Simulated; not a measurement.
# Ba2Ti2O6, PBE +U: a self-consistent calculation at fixed positions

Program: an electronic-structure code (development build), plane waves with its own PAW datasets. The cell matches entry 9014668 of the Crystallography Open Database, at 0.978 times its volume per atom.

## Input

Lengths are in Å, energies in eV and positions fractional. Keys for the starting density, mixing and convergence are left out.

```yaml
crystal:
  lattice:
    - [3.96976678, 3.96976678, 0.0]
    - [3.96976678, -3.96976678, 0.0]
    - [0.0, 0.0, 3.99299689]
  atoms:
    - { symbol: Ba, position: [0.0, 0.0, 0.0] }
    - { symbol: Ba, position: [0.5, 0.5, 0.0] }
    - { symbol: Ti, position: [0.0, 0.5, 0.5021] }
    - { symbol: Ti, position: [0.5, 0.0, 0.5021] }
    - { symbol: O, position: [0.0, 0.5, 0.9847] }
    - { symbol: O, position: [0.5, 0.0, 0.9847] }
    - { symbol: O, position: [0.25, 0.25, 0.513] }
    - { symbol: O, position: [0.75, 0.75, 0.513] }
    - { symbol: O, position: [0.25, 0.75, 0.513] }
    - { symbol: O, position: [0.75, 0.25, 0.513] }
kpoints:
  mp_grid: { grid: [3, 3, 5], shift: [0.5, 0.5, 0.5] }
magnetization:
  spin_polarized: true
scf:
  occupations: { method: cold, width: 0.1373 }
hamiltonian:
  pseudopotentials: { kind: paw }
  xc: pbe
  hubbard:
    projectors: all-electron-ortho-atomic
    sites: [{ species: Ti, l: d, u_eff: 6.19 }]
basis:
  ecutwfc: 420
```

## Result

- Free energy: -20308.4103 eV per cell, -2030.8410 eV per atom (its zero depends on the PAW datasets)
- Energy extrapolated to zero smearing: -20308.4103 eV per cell
- Valence electrons: 80
- k-points at the start of the run: 9
- Spin: collinear, with every site's spin moment under 0.01 μB

Electrons near each atom are the smooth valence density's integral over a sphere (radii in Å: Ba 1.40, Ti 1.40, O 0.95). The spheres may overlap, only waves up to 11 Å⁻¹ are summed, and the values aren't ionic charges.

| Atom | Electrons |
|---|---|
| Ba 1 | 7.47 |
| Ba 2 | 7.47 |
| Ti 3 | 11.65 |
| Ti 4 | 11.65 |
| O 5 | 5.75 |
| O 6 | 5.75 |
| O 7 | 5.76 |
| O 8 | 5.76 |
| O 9 | 5.76 |
| O 10 | 5.76 |

Long-wave Fourier components of the smooth valence density, as its integral over the cell times exp(-iG·r), in electrons:

| h k l | d, Å | Re | Im |
|---|---|---|---|
| 0 0 1 | 3.993 | -16.8 | 2.96 |
| 1 1 0 | 3.970 | -16.8 | 0.00 |
| 1 -1 0 | 3.970 | -16.8 | 0.00 |
| 1 1 1 | 2.815 | 10.8 | -1.04 |
| 1 1 -1 | 2.815 | 10.8 | 1.04 |
| 1 -1 1 | 2.815 | 10.8 | -1.04 |
| 1 -1 -1 | 2.815 | 10.8 | 1.04 |
| 0 2 0 | 2.807 | 10.7 | 0.00 |
| 2 0 0 | 2.807 | 10.7 | 0.00 |
| 0 2 1 | 2.296 | 14.1 | -0.32 |
| 0 2 -1 | 2.296 | 14.1 | 0.32 |
| 2 0 1 | 2.296 | 14.1 | -0.32 |
| 2 0 -1 | 2.296 | 14.1 | 0.32 |
| 0 0 2 | 1.996 | 29.3 | -1.05 |

This state isn't known to be the ground state.
